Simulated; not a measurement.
# Cu2O4Cr2, PBE: a self-consistent calculation at fixed positions

Program: an electronic-structure code (development build), plane waves with its own PAW datasets. The cell is strained, with displaced atoms. It was generated, and needn't be a real material.

## Input

Lengths are in Å, energies in eV and positions fractional. Keys for the starting density, mixing and convergence are left out.

```yaml
crystal:
  lattice:
    - [2.952672, 0.001267, 0.004707]
    - [-1.475239, 2.558625, -0.00903]
    - [0.018044, -0.029549, 11.318447]
  atoms:
    - { symbol: Cu, position: [0.300608, 0.646702, 0.249155], spin: 1, spin_axis: [0.44806, -0.00214, 0.894] }
    - { symbol: Cu, position: [0.648986, 0.328921, 0.753862], spin: 1, spin_axis: [0.44636, 0.00253, -0.89485] }
    - { symbol: O, position: [0.348885, 0.69171, 0.089948] }
    - { symbol: O, position: [0.65918, 0.300709, 0.590911] }
    - { symbol: O, position: [0.332057, 0.671174, 0.418216] }
    - { symbol: O, position: [0.638187, 0.337976, 0.911684] }
    - { symbol: Cr, position: [0.006979, 0.027032, 0.994406], spin: 3, spin_axis: [0.44806, -0.00214, 0.894] }
    - { symbol: Cr, position: [0.003567, 0.004442, 0.500711], spin: 3, spin_axis: [0.44636, 0.00253, -0.89485] }
kpoints:
  mp_grid: { grid: [7, 7, 2], shift: [0.5, 0.5, 0.5] }
magnetization:
  noncollinear: true
  spin_orbit: false
scf:
  occupations: { method: fermi_dirac }
hamiltonian:
  pseudopotentials: { kind: paw }
  xc: pbe
basis:
  ecutwfc: 420
```

## Result

- Free energy: -22276.6652 eV per cell, -2784.5831 eV per atom (its zero depends on the PAW datasets)
- Energy extrapolated to zero smearing: -22276.6644 eV per cell
- Valence electrons: 90
- k-points at the start of the run: 49
- Spin: spinor wavefunctions
- Total spin moment of the cell: about (0.0, 0.0, 0.0) μB

Electrons near each atom are the smooth valence density's integral over a sphere (radii in Å: Cu 1.40, O 0.95, Cr 1.40). The spheres may overlap, only waves up to 11 Å⁻¹ are summed, and the values aren't ionic charges. The spin moments are the program's own, under a smooth weight round each atom that overlaps its neighbours', so an atom can show some of a neighbour's spin and they needn't add up to the total.

| Atom | Electrons | Spin moment (x, y, z), μB |
|---|---|---|
| Cu 1 | 18.91 | 0.00, 0.00, -0.01 |
| Cu 2 | 19.11 | 0.00, 0.00, 0.01 |
| O 3 | 5.77 | 0.00, 0.00, 0.33 |
| O 4 | 5.78 | 0.00, 0.00, -0.38 |
| O 5 | 5.79 | 0.00, 0.00, -0.43 |
| O 6 | 5.84 | 0.00, 0.00, 0.45 |
| Cr 7 | 14.26 | 0.00, -0.01, 2.57 |
| Cr 8 | 14.35 | 0.00, 0.01, -2.57 |

Long-wave Fourier components of the smooth valence density, as its integral over the cell times exp(-iG·r), in electrons:

| h k l | d, Å | Re | Im |
|---|---|---|---|
| 0 0 1 | 11.318 | 0.43 | 0.76 |
| 0 0 2 | 5.659 | -0.48 | 1.02 |
| 0 0 3 | 3.773 | -1.99 | 1.25 |
| 0 0 4 | 2.830 | 36.0 | 0.67 |
| 0 1 0 | 2.559 | -4.54 | -2.70 |
| 1 0 0 | 2.559 | -4.45 | -2.79 |
| 1 -1 0 | 2.557 | -4.72 | -0.18 |
| 0 1 -1 | 2.499 | -30.1 | -2.96 |
| 1 -1 1 | 2.497 | 30.5 | 2.40 |
| 1 0 1 | 2.496 | -30.7 | -3.60 |
| 1 0 -1 | 2.495 | 29.0 | 3.75 |
| 0 1 1 | 2.493 | 28.9 | 0.93 |
| 1 -1 -1 | 2.491 | -28.9 | -2.38 |
| 0 1 -2 | 2.337 | 25.6 | 0.52 |

This state isn't known to be the ground state.
